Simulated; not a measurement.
# Si4Ag4Gd2, r2SCAN +U: a self-consistent calculation at fixed positions

Program: an electronic-structure code (development build), plane waves with its own PAW datasets. The cell matches entry 1509806 of the Crystallography Open Database, at 0.963 times its volume per atom.

## Input

Lengths are in Å, energies in eV and positions fractional. Keys for the starting density, mixing and convergence are left out.

```yaml
crystal:
  lattice:
    - [0.0, 4.09910896, 0.0]
    - [2.04955448, -2.04955448, 5.28756418]
    - [-4.09910896, 0.0, 10.57512837]
  atoms:
    - { symbol: Si, position: [0.1875, 0.375, 0.1875] }
    - { symbol: Si, position: [0.6875, 0.375, 0.6875] }
    - { symbol: Si, position: [0.3125, 0.625, 0.3125] }
    - { symbol: Si, position: [0.8125, 0.625, 0.8125] }
    - { symbol: Ag, position: [0.125, 0.25, 0.625] }
    - { symbol: Ag, position: [0.625, 0.25, 0.125] }
    - { symbol: Ag, position: [0.375, 0.75, 0.875] }
    - { symbol: Ag, position: [0.875, 0.75, 0.375] }
    - { symbol: Gd, position: [0.0, 0.0, 0.0], spin: 7.0 }
    - { symbol: Gd, position: [0.5, 0.0, 0.5], spin: -7.0 }
kpoints:
  mp_grid: { grid: [5, 5, 3], shift: [0.0, 0.0, 0.0] }
magnetization:
  spin_polarized: true
scf:
  occupations: { method: cold, width: 0.065 }
hamiltonian:
  pseudopotentials: { kind: paw }
  xc: r2scan
  hubbard:
    projectors: all-electron-ortho-atomic
    sites: [{ species: Gd, l: f, u_eff: 4.31 }]
basis:
  ecutwfc: 500
```

## Result

- Free energy: -51666.9440 eV per cell, -5166.6944 eV per atom (its zero depends on the PAW datasets)
- Energy extrapolated to zero smearing: -51666.9435 eV per cell
- Valence electrons: 128
- k-points at the start of the run: 24
- Spin: collinear
- Total spin moment of the cell: about 0.0 μB

Electrons near each atom are the smooth valence density's integral over a sphere (radii in Å: Si 1.40, Ag 1.40, Gd 1.40). The spheres may overlap, only waves up to 11 Å⁻¹ are summed, and the values aren't ionic charges. The spin moments are the program's own, from other spheres that don't overlap.

| Atom | Electrons | Spin moment, μB |
|---|---|---|
| Si 1 | 3.63 | 0.00 |
| Si 2 | 3.63 | 0.00 |
| Si 3 | 3.63 | 0.00 |
| Si 4 | 3.63 | 0.00 |
| Ag 5 | 18.53 | 0.00 |
| Ag 6 | 18.53 | 0.00 |
| Ag 7 | 18.53 | 0.00 |
| Ag 8 | 18.53 | 0.00 |
| Gd 9 | 15.65 | 7.17 |
| Gd 10 | 15.65 | -7.17 |

Long-wave Fourier components of the smooth valence density, as its integral over the cell times exp(-iG·r), in electrons:

| h k l | d, Å | Re | Im |
|---|---|---|---|
| 0 1 2 | 5.288 | -36.6 | 0.00 |
| 0 0 2 | 3.822 | 19.5 | 0.00 |
| 1 0 1 | 3.822 | 19.5 | 0.00 |
| 1 -1 -1 | 3.822 | 19.5 | 0.00 |
| 0 1 0 | 3.822 | 19.5 | 0.00 |
| 1 0 -1 | 2.898 | -25.5 | 0.00 |
| 1 -1 1 | 2.898 | -25.5 | 0.00 |
| 0 1 4 | 2.673 | 20.6 | 0.00 |
| 1 1 3 | 2.673 | 20.6 | 0.00 |
| 1 -2 -3 | 2.673 | 20.6 | 0.00 |
| 0 2 2 | 2.673 | 20.6 | 0.00 |
| 0 2 4 | 2.644 | 61.0 | 0.00 |
| 1 0 3 | 2.542 | 61.5 | 0.00 |
| 1 -1 -3 | 2.542 | 61.5 | 0.00 |

This state isn't known to be the ground state.
